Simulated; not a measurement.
# PbCu6Pt8, PBE: a self-consistent calculation at fixed positions

Program: an electronic-structure code (development build), plane waves with its own PAW datasets. The cell is a known structure type with other elements put in, at an estimated volume. It was generated, and needn't be a real material.

## Input

Lengths are in Å, energies in eV and positions fractional. Keys for the starting density, mixing and convergence are left out.

```yaml
crystal:
  lattice:
    - [0.0, 5.093209, 5.093209]
    - [5.093209, 0.0, 5.093209]
    - [5.093209, 5.093209, 0.0]
  atoms:
    - { symbol: Pb, position: [0.0, 0.0, 0.0] }
    - { symbol: Cu, position: [0.5, 0.0, 0.0] }
    - { symbol: Cu, position: [0.5, 0.0, 0.5] }
    - { symbol: Cu, position: [0.0, 0.5, 0.5] }
    - { symbol: Cu, position: [0.0, 0.5, 0.0] }
    - { symbol: Cu, position: [0.5, 0.5, 0.0] }
    - { symbol: Cu, position: [0.0, 0.0, 0.5] }
    - { symbol: Pt, position: [0.145, 0.145, 0.145] }
    - { symbol: Pt, position: [0.435, 0.855, 0.855] }
    - { symbol: Pt, position: [0.145, 0.145, 0.565] }
    - { symbol: Pt, position: [0.855, 0.435, 0.855] }
    - { symbol: Pt, position: [0.565, 0.145, 0.145] }
    - { symbol: Pt, position: [0.855, 0.855, 0.855] }
    - { symbol: Pt, position: [0.145, 0.565, 0.145] }
    - { symbol: Pt, position: [0.855, 0.855, 0.435] }
kpoints:
  mp_grid: { grid: [3, 3, 3], shift: [0.0, 0.0, 0.0] }
magnetization:
  spin_polarized: false
scf:
  occupations: { method: fermi_dirac }
  lower_state_search: "off"
hamiltonian:
  pseudopotentials: { kind: paw }
  xc: pbe
basis:
  ecutwfc: 420
```

## Result

- Free energy: -151813.4817 eV per cell, -10120.8988 eV per atom (its zero depends on the PAW datasets)
- Energy extrapolated to zero smearing: -151813.2758 eV per cell
- Valence electrons: 272
- k-points at the start of the run: 4
- Spin: not polarised

Electrons near each atom are the smooth valence density's integral over a sphere (radii in Å: Pb 1.40, Cu 1.40, Pt 1.40). The spheres may overlap, only waves up to 11 Å⁻¹ are summed, and the values aren't ionic charges.

| Atom | Electrons |
|---|---|
| Pb 1 | 12.81 |
| Cu 2 | 20.54 |
| Cu 3 | 20.54 |
| Cu 4 | 20.54 |
| Cu 5 | 20.54 |
| Cu 6 | 20.54 |
| Cu 7 | 20.54 |
| Pt 8 | 17.73 |
| Pt 9 | 17.73 |
| Pt 10 | 17.73 |
| Pt 11 | 17.73 |
| Pt 12 | 17.73 |
| Pt 13 | 17.73 |
| Pt 14 | 17.73 |
| Pt 15 | 17.73 |

Long-wave Fourier components of the smooth valence density, as its integral over the cell times exp(-iG·r), in electrons:

| h k l | d, Å | Re | Im |
|---|---|---|---|
| 0 0 1 | 5.881 | 40.3 | 0.00 |
| 0 1 0 | 5.881 | 40.3 | 0.00 |
| 1 0 0 | 5.881 | 40.3 | 0.00 |
| 1 1 1 | 5.881 | 40.3 | 0.00 |
| 0 1 1 | 5.093 | -53.0 | 0.00 |
| 1 0 1 | 5.093 | -53.0 | 0.00 |
| 1 1 0 | 5.093 | -53.0 | 0.00 |
| 0 1 -1 | 3.601 | -16.1 | 0.00 |
| 1 0 -1 | 3.601 | -16.1 | 0.00 |
| 1 1 2 | 3.601 | -16.1 | 0.00 |
| 1 2 1 | 3.601 | -16.1 | 0.00 |
| 1 -1 0 | 3.601 | -16.1 | 0.00 |
| 2 1 1 | 3.601 | -16.1 | 0.00 |
| 0 1 2 | 3.071 | -22.9 | 0.00 |

This state isn't known to be the ground state.
